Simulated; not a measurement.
# Co2I4, PBE: a self-consistent calculation at fixed positions

Program: an electronic-structure code (development build), plane waves with its own PAW datasets. The cell is strained, with displaced atoms. It was generated, and needn't be a real material.

## Input

Lengths are in Å, energies in eV and positions fractional. Keys for the starting density, mixing and convergence are left out.

```yaml
crystal:
  lattice:
    - [6.037938, 3.493702, 0.100268]
    - [-1.976885, 3.431763, 0.056102]
    - [0.037083, 0.130197, 6.632817]
  atoms:
    - { symbol: Co, position: [0.00317, 0.965694, 0.006052] }
    - { symbol: Co, position: [0.471616, 0.509769, 0.005924] }
    - { symbol: I, position: [0.180191, 0.481415, 0.305394] }
    - { symbol: I, position: [0.672067, 0.929739, 0.263287] }
    - { symbol: I, position: [0.343193, 0.021453, 0.741881] }
    - { symbol: I, position: [0.825879, 0.567904, 0.762979] }
kpoints:
  mp_grid: { grid: [3, 5, 3], shift: [0.5, 0.5, 0.5] }
magnetization:
  spin_polarized: false
scf:
  occupations: { method: fermi_dirac }
  lower_state_search: "off"
hamiltonian:
  pseudopotentials: { kind: paw }
  xc: pbe
basis:
  ecutwfc: 420
```

## Result

- Free energy: -40301.9139 eV per cell, -6716.9856 eV per atom (its zero depends on the PAW datasets)
- Energy extrapolated to zero smearing: -40301.7254 eV per cell
- Valence electrons: 102
- k-points at the start of the run: 23
- Spin: not polarised

Electrons near each atom are the smooth valence density's integral over a sphere (radii in Å: Co 1.39, I 1.40). The spheres may overlap, only waves up to 11 Å⁻¹ are summed, and the values aren't ionic charges.

| Atom | Electrons |
|---|---|
| Co 1 | 16.03 |
| Co 2 | 16.08 |
| I 3 | 15.01 |
| I 4 | 15.02 |
| I 5 | 15.01 |
| I 6 | 15.03 |

Long-wave Fourier components of the smooth valence density, as the integral over the cell of the density times exp(-iG·r), in electrons:

| h k l | d, Å | Re | Im |
|---|---|---|---|
| 1 0 0 | 6.974 | -1.85 | -2.63 |
| 0 0 1 | 6.629 | 25.7 | -0.36 |
| 1 0 1 | 4.876 | -0.79 | 1.48 |
| 1 0 -1 | 4.737 | 0.13 | 2.14 |
| 0 1 0 | 3.959 | -0.42 | 11.2 |
| 2 0 0 | 3.487 | 1.44 | 5.72 |
| 1 1 0 | 3.445 | -4.82 | 5.04 |
| 0 1 1 | 3.442 | 1.82 | 5.52 |
| 1 -1 0 | 3.441 | 16.4 | 0.61 |
| 0 1 -1 | 3.357 | 0.68 | 2.86 |
| 0 0 2 | 3.314 | -14.6 | 7.59 |
| 2 0 1 | 3.123 | -6.90 | 8.77 |
| 1 1 1 | 3.107 | 56.2 | -2.09 |
| 1 -1 -1 | 3.067 | -12.9 | -2.14 |

This state isn't known to be the ground state. Spin polarisation was switched off, and a magnetic state may lie much lower.
